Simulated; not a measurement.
# Ru4B6, PBE +U: a self-consistent calculation at fixed positions

Program: an electronic-structure code (development build), plane waves with its own PAW datasets. The cell is strained, with displaced atoms. It was generated, and needn't be a real material.

## Input

Lengths are in Å, energies in eV and positions fractional. Keys for the starting density, mixing and convergence are left out.

```yaml
crystal:
  lattice:
    - [1.420222, 2.477145, 0.003337]
    - [-1.412952, 2.472948, 0.022072]
    - [-0.082626, 0.064701, 12.644272]
  atoms:
    - { symbol: Ru, position: [0.326479, 0.319622, 0.147695] }
    - { symbol: Ru, position: [0.614145, 0.711033, 0.634942] }
    - { symbol: Ru, position: [0.384431, 0.269306, 0.353568] }
    - { symbol: Ru, position: [0.676527, 0.680766, 0.863804] }
    - { symbol: B, position: [0.336449, 0.330543, 0.983039] }
    - { symbol: B, position: [0.620959, 0.696237, 0.4678] }
    - { symbol: B, position: [0.349206, 0.298467, 0.531302] }
    - { symbol: B, position: [0.632895, 0.730227, 0.030273] }
    - { symbol: B, position: [0.358569, 0.340137, 0.753171] }
    - { symbol: B, position: [0.641714, 0.671575, 0.24844] }
kpoints:
  mp_grid: { grid: [7, 7, 2], shift: [0.5, 0.5, 0.0] }
magnetization:
  spin_polarized: false
scf:
  occupations: { method: cold, width: 0.0246 }
hamiltonian:
  pseudopotentials: { kind: paw }
  xc: pbe
  hubbard:
    projectors: all-electron-ortho-atomic
    sites: [{ species: Ru, l: d, u_eff: 1.4 }]
basis:
  ecutwfc: 420
```

## Result

- Free energy: -24445.8055 eV per cell, -2444.5805 eV per atom (its zero depends on the PAW datasets)
- Energy extrapolated to zero smearing: -24445.8054 eV per cell
- Valence electrons: 82
- k-points at the start of the run: 50
- Spin: not polarised

Electrons near each atom are the smooth valence density's integral over a sphere (radii in Å: Ru 1.40, B 1.15). The spheres may overlap, only waves up to 11 Å⁻¹ are summed, and the values aren't ionic charges.

| Atom | Electrons |
|---|---|
| Ru 1 | 16.09 |
| Ru 2 | 15.99 |
| Ru 3 | 16.02 |
| Ru 4 | 15.83 |
| B 5 | 3.61 |
| B 6 | 3.51 |
| B 7 | 3.62 |
| B 8 | 3.63 |
| B 9 | 3.16 |
| B 10 | 3.60 |

Eigenvalues of the Hubbard occupation matrices (for one spin):

- Ru 1 4d: 0.63 0.71 0.72 0.76 0.77
- Ru 2 4d: 0.61 0.72 0.72 0.76 0.78
- Ru 3 4d: 0.62 0.71 0.72 0.77 0.77
- Ru 4 4d: 0.61 0.71 0.73 0.76 0.76

Long-wave Fourier components of the smooth valence density, as its integral over the cell times exp(-iG·r), in electrons:

| h k l | d, Å | Re | Im |
|---|---|---|---|
| 0 0 1 | 12.643 | -0.06 | -1.67 |
| 0 0 2 | 6.322 | -7.09 | -0.29 |
| 0 0 3 | 4.214 | -0.14 | 4.25 |
| 0 0 4 | 3.161 | -29.2 | -0.53 |
| 0 0 5 | 2.529 | 1.23 | 1.22 |
| 1 1 0 | 2.475 | -20.6 | -0.42 |
| 1 0 0 | 2.462 | -22.5 | -0.22 |
| 0 1 0 | 2.455 | -11.4 | -0.05 |
| 1 1 1 | 2.434 | 16.2 | 1.76 |
| 1 1 -1 | 2.424 | -18.4 | -0.46 |
| 1 0 -1 | 2.420 | 19.5 | -0.47 |
| 0 1 1 | 2.418 | -22.4 | -0.38 |
| 1 0 1 | 2.414 | -13.4 | 0.78 |
| 0 1 -1 | 2.403 | 17.7 | 0.73 |

This state isn't known to be the ground state.
